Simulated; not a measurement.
# Ni4Sb4Se4, PBEsol with spin-orbit coupling: a self-consistent calculation at fixed positions

Program: an electronic-structure code (development build), plane waves with its own PAW datasets. The cell is strained, with displaced atoms. It was generated, and needn't be a real material.

## Input

Lengths are in Å, energies in eV and positions fractional. Keys for the starting density, mixing and convergence are left out.

```yaml
crystal:
  lattice:
    - [6.272817, -0.067215, 0.08287]
    - [-0.067215, 6.036375, -0.025601]
    - [0.08287, -0.025601, 6.083316]
  atoms:
    - { symbol: Ni, position: [0.033525, 0.017483, 0.970807] }
    - { symbol: Ni, position: [0.491259, 0.036529, 0.519222] }
    - { symbol: Ni, position: [0.496819, 0.542684, 0.021311] }
    - { symbol: Ni, position: [0.062598, 0.495906, 0.454575] }
    - { symbol: Sb, position: [0.684712, 0.632079, 0.634204] }
    - { symbol: Sb, position: [0.898516, 0.325176, 0.108695] }
    - { symbol: Sb, position: [0.145901, 0.89035, 0.351002] }
    - { symbol: Sb, position: [0.400703, 0.094652, 0.879965] }
    - { symbol: Se, position: [0.352023, 0.386737, 0.381501] }
    - { symbol: Se, position: [0.151621, 0.677061, 0.899987] }
    - { symbol: Se, position: [0.856871, 0.129191, 0.651236] }
    - { symbol: Se, position: [0.63624, 0.878959, 0.097585] }
kpoints:
  mp_grid: { grid: [3, 3, 3], shift: [0.0, 0.0, 0.0] }
magnetization:
  noncollinear: true
  spin_orbit: true
scf:
  occupations: { method: gaussian, width: 0.0343 }
hamiltonian:
  pseudopotentials: { kind: paw_fr }
  xc: pbesol
basis:
  ecutwfc: 420
```

## Result

- Free energy: -70560.3575 eV per cell, -5880.0298 eV per atom (its zero depends on the PAW datasets)
- Energy extrapolated to zero smearing: -70560.3545 eV per cell
- Valence electrons: 196
- k-points at the start of the run: 14
- Spin: spinor wavefunctions, with every site's spin moment under 0.01 μB

Electrons near each atom are the smooth valence density's integral over a sphere (radii in Å: Ni 1.38, Sb 1.40, Se 1.40). The spheres may overlap, only waves up to 11 Å⁻¹ are summed, and the values aren't ionic charges.

| Atom | Electrons |
|---|---|
| Ni 1 | 18.39 |
| Ni 2 | 17.83 |
| Ni 3 | 17.73 |
| Ni 4 | 18.13 |
| Sb 5 | 12.96 |
| Sb 6 | 13.21 |
| Sb 7 | 13.11 |
| Sb 8 | 13.35 |
| Se 9 | 15.41 |
| Se 10 | 15.10 |
| Se 11 | 15.01 |
| Se 12 | 15.19 |

Long-wave Fourier components of the smooth valence density, as its integral over the cell times exp(-iG·r), in electrons:

| h k l | d, Å | Re | Im |
|---|---|---|---|
| 1 0 0 | 6.270 | 0.23 | -10.6 |
| 0 0 1 | 6.082 | 7.95 | 0.20 |
| 0 1 0 | 6.035 | 9.08 | 0.34 |
| 1 0 1 | 4.425 | -10.1 | 2.38 |
| 1 -1 0 | 4.396 | -3.82 | 11.0 |
| 1 0 -1 | 4.308 | 11.2 | 3.83 |
| 1 1 0 | 4.302 | 2.25 | 2.18 |
| 0 1 -1 | 4.301 | 9.05 | -0.49 |
| 0 1 1 | 4.267 | 6.93 | 25.8 |
| 1 -1 1 | 3.605 | 29.6 | 2.15 |
| 1 1 1 | 3.533 | 36.7 | -11.6 |
| 1 -1 -1 | 3.522 | 16.1 | 8.17 |
| 1 1 -1 | 3.491 | 32.2 | -20.4 |
| 2 0 0 | 3.135 | 36.3 | -11.5 |

This state isn't known to be the ground state.
